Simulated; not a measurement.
# O4Pr2, r2SCAN +U: a self-consistent calculation at fixed positions

Program: an electronic-structure code (development build), plane waves with its own PAW datasets. The cell is a known structure type with other elements put in, at an estimated volume. It was generated, and needn't be a real material.

## Input

Lengths are in Å, energies in eV and positions fractional. Keys for the starting density, mixing and convergence are left out.

```yaml
crystal:
  lattice:
    - [2.635771, 2.635771, 5.271542]
    - [5.271542, 2.635771, 2.635771]
    - [2.635771, 5.271542, 2.635771]
  atoms:
    - { symbol: O, position: [0.125, 0.125, 0.125] }
    - { symbol: O, position: [0.625, 0.625, 0.625] }
    - { symbol: O, position: [0.375, 0.375, 0.375] }
    - { symbol: O, position: [0.875, 0.875, 0.875] }
    - { symbol: Pr, position: [0.0, 0.0, 0.0], spin: 2.0 }
    - { symbol: Pr, position: [0.5, 0.5, 0.5], spin: 2.0 }
kpoints:
  mp_grid: { grid: [6, 6, 6], shift: [0.5, 0.5, 0.5] }
magnetization:
  spin_polarized: true
scf:
  occupations: { method: fermi_dirac }
hamiltonian:
  pseudopotentials: { kind: paw }
  xc: r2scan
  hubbard:
    projectors: all-electron-ortho-atomic
    sites: [{ species: Pr, l: f, u_eff: 3.21 }]
basis:
  ecutwfc: 500
```

## Result

- Free energy: -16178.7094 eV per cell, -2696.4516 eV per atom (its zero depends on the PAW datasets)
- Energy extrapolated to zero smearing: -16178.7091 eV per cell
- Valence electrons: 50
- k-points at the start of the run: 108 (the crystal's symmetry wasn't imposed)
- Spin: collinear
- Total spin moment of the cell: about 2.0 μB

Electrons near each atom are the smooth valence density's integral over a sphere (radii in Å: O 0.95, Pr 1.40). The spheres may overlap, only waves up to 11 Å⁻¹ are summed, and the values aren't ionic charges. The spin moments are the program's own, from other spheres that don't overlap.

| Atom | Electrons | Spin moment, μB |
|---|---|---|
| O 1 | 5.79 | -0.08 |
| O 2 | 5.79 | -0.08 |
| O 3 | 5.79 | -0.08 |
| O 4 | 5.79 | -0.08 |
| Pr 5 | 10.60 | 1.10 |
| Pr 6 | 10.60 | 1.10 |

Long-wave Fourier components of the smooth valence density, as its integral over the cell times exp(-iG·r), in electrons:

| h k l | d, Å | Re | Im |
|---|---|---|---|
| 0 1 1 | 3.043 | 11.2 | 0.00 |
| 1 0 1 | 3.043 | 11.3 | 0.00 |
| 1 1 0 | 3.043 | 11.3 | 0.00 |
| 2 2 2 | 3.043 | 11.3 | 0.00 |
| 1 1 2 | 2.636 | -7.79 | 0.00 |
| 1 2 1 | 2.636 | -7.79 | 0.00 |
| 2 1 1 | 2.636 | -7.78 | 0.00 |
| 3 2 3 | 1.864 | 14.5 | 0.00 |
| 0 1 -1 | 1.864 | 14.5 | 0.00 |
| 2 3 3 | 1.864 | 14.5 | 0.00 |
| 3 3 2 | 1.864 | 14.5 | 0.00 |
| 1 0 -1 | 1.864 | 14.5 | 0.00 |
| 1 -1 0 | 1.864 | 14.5 | 0.00 |
| 0 1 2 | 1.782 | 0.04 | 0.00 |

This state isn't known to be the ground state. An open f shell has many self-consistent states, and a run often ends in a higher one.
